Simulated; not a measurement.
# F4Fe2, a composed functional: a self-consistent calculation at fixed positions

Program: an electronic-structure code (development build), plane waves with its own PAW datasets. The cell is a known structure type with other elements put in, at an estimated volume. It was generated, and needn't be a real material.

## Input

Lengths are in Å, energies in eV and positions fractional. Keys for the starting density, mixing and convergence are left out.

```yaml
crystal:
  lattice:
    - [4.72683, 0.0, 0.0]
    - [0.0, 4.72683, 0.0]
    - [0.0, 0.0, 3.183696]
  atoms:
    - { symbol: F, position: [0.305, 0.305, 0.0], spin: 0.0 }
    - { symbol: F, position: [0.195, 0.805, 0.5], spin: 0.0 }
    - { symbol: F, position: [0.695, 0.695, 0.0], spin: 0.0 }
    - { symbol: F, position: [0.805, 0.195, 0.5], spin: 0.0 }
    - { symbol: Fe, position: [0.0, 0.0, 0.0], spin: 4.0 }
    - { symbol: Fe, position: [0.5, 0.5, 0.5], spin: -4.0 }
kpoints:
  mp_grid: { grid: [4, 4, 6], shift: [0, 0, 0] }
magnetization:
  spin_polarized: true
scf:
  occupations: { method: fermi_dirac }
hamiltonian:
  pseudopotentials: { kind: paw }
  xc:
    exchange: pbe
    correlation: pbe
    exx: { coeff: 0.142, omega: 0.331 }
basis:
  ecutwfc: 420
```

## Result

- Free energy: -12194.3726 eV per cell, -2032.3954 eV per atom (its zero depends on the PAW datasets)
- Energy extrapolated to zero smearing: -12194.3725 eV per cell
- Valence electrons: 60
- k-points at the start of the run: 28
- Spin: collinear
- Total spin moment of the cell: about 0.0 μB

Electrons near each atom are the smooth valence density's integral over a sphere (radii in Å: F 0.96, Fe 1.40). The spheres may overlap, only waves up to 11 Å⁻¹ are summed, and the values aren't ionic charges. The spin moments are the program's own, from other spheres that don't overlap.

| Atom | Electrons | Spin moment, μB |
|---|---|---|
| F 1 | 6.78 | -0.02 |
| F 2 | 6.78 | 0.02 |
| F 3 | 6.78 | -0.02 |
| F 4 | 6.78 | 0.02 |
| Fe 5 | 15.48 | 3.43 |
| Fe 6 | 15.48 | -3.43 |

Long-wave Fourier components of the smooth valence density, as its integral over the cell times exp(-iG·r), in electrons:

| h k l | d, Å | Re | Im |
|---|---|---|---|
| 1 1 0 | 3.342 | 26.5 | 0.00 |
| 1 -1 0 | 3.342 | 26.5 | 0.00 |
| 0 1 1 | 2.641 | 14.1 | 0.00 |
| 0 1 -1 | 2.641 | 14.1 | 0.00 |
| 1 0 1 | 2.641 | 14.1 | 0.00 |
| 1 0 -1 | 2.641 | 14.1 | 0.00 |
| 0 2 0 | 2.363 | 5.13 | 0.00 |
| 2 0 0 | 2.363 | 5.13 | 0.00 |
| 1 1 1 | 2.305 | -16.2 | 0.00 |
| 1 1 -1 | 2.305 | -16.2 | 0.00 |
| 1 -1 1 | 2.305 | 16.2 | 0.00 |
| 1 -1 -1 | 2.305 | 16.2 | 0.00 |
| 1 2 0 | 2.114 | 10.4 | 0.00 |
| 1 -2 0 | 2.114 | -10.4 | 0.00 |

This state isn't known to be the ground state.
